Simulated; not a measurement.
# CdMgC2O6, PBE: a self-consistent calculation at fixed positions

Program: an electronic-structure code (development build), plane waves with its own PAW datasets. The cell is strained, with displaced atoms. It was generated, and needn't be a real material.

## Input

Lengths are in Å, energies in eV and positions fractional. Keys for the starting density, mixing and convergence are left out.

```yaml
crystal:
  lattice:
    - [2.406416, 4.139222, -0.003633]
    - [-2.39147, 4.130593, -0.000708]
    - [-0.008174, -2.75934, 5.240125]
  atoms:
    - { symbol: Cd, position: [0.031443, 0.97324, 0.990566] }
    - { symbol: Mg, position: [0.497007, 0.484703, 0.488308] }
    - { symbol: C, position: [0.258888, 0.208139, 0.730926] }
    - { symbol: C, position: [0.759601, 0.747146, 0.268789] }
    - { symbol: O, position: [0.746056, 0.755179, 0.823677] }
    - { symbol: O, position: [0.317092, 0.746633, 0.838638] }
    - { symbol: O, position: [0.768965, 0.324732, 0.850936] }
    - { symbol: O, position: [0.22258, 0.238644, 0.162106] }
    - { symbol: O, position: [0.676454, 0.219288, 0.155328] }
    - { symbol: O, position: [0.236868, 0.654544, 0.122822] }
kpoints:
  mp_grid: { grid: [5, 5, 4], shift: [0.0, 0.5, 0.0] }
magnetization:
  spin_polarized: false
scf:
  occupations: { method: fermi_dirac }
  lower_state_search: "off"
hamiltonian:
  pseudopotentials: { kind: paw }
  xc: pbe
basis:
  ecutwfc: 420
```

## Result

- Free energy: -14046.1047 eV per cell, -1404.6105 eV per atom (its zero depends on the PAW datasets)
- Energy extrapolated to zero smearing: -14046.0292 eV per cell
- Valence electrons: 74
- k-points at the start of the run: 51
- Spin: not polarised

Electrons near each atom are the smooth valence density's integral over a sphere (radii in Å: Cd 1.40, Mg 1.40, C 1.06, O 0.95). The spheres may overlap, only waves up to 11 Å⁻¹ are summed, and the values aren't ionic charges.

| Atom | Electrons |
|---|---|
| Cd 1 | 22.66 |
| Mg 2 | 9.15 |
| C 3 | 2.83 |
| C 4 | 2.83 |
| O 5 | 5.56 |
| O 6 | 5.86 |
| O 7 | 5.58 |
| O 8 | 5.75 |
| O 9 | 5.52 |
| O 10 | 5.76 |

Long-wave Fourier components of the smooth valence density, as its integral over the cell times exp(-iG·r), in electrons:

| h k l | d, Å | Re | Im |
|---|---|---|---|
| 0 0 1 | 5.239 | 26.1 | 1.31 |
| 1 0 0 | 4.017 | 4.74 | -3.19 |
| 0 1 0 | 4.007 | 4.30 | 1.67 |
| 1 1 -1 | 4.000 | 5.05 | -1.95 |
| 1 0 -1 | 3.677 | 24.1 | -4.26 |
| 0 1 -1 | 3.664 | 25.2 | 1.80 |
| 1 1 0 | 3.658 | 24.0 | 0.33 |
| 1 0 1 | 2.853 | 14.8 | -2.59 |
| 0 1 1 | 2.852 | 11.6 | 3.67 |
| 1 1 -2 | 2.850 | 15.8 | -1.60 |
| 0 0 2 | 2.619 | 6.44 | 1.66 |
| 1 0 -2 | 2.509 | 13.8 | -3.93 |
| 0 1 -2 | 2.504 | 12.3 | 1.57 |
| 1 1 1 | 2.501 | 15.6 | 0.46 |

This state isn't known to be the ground state.
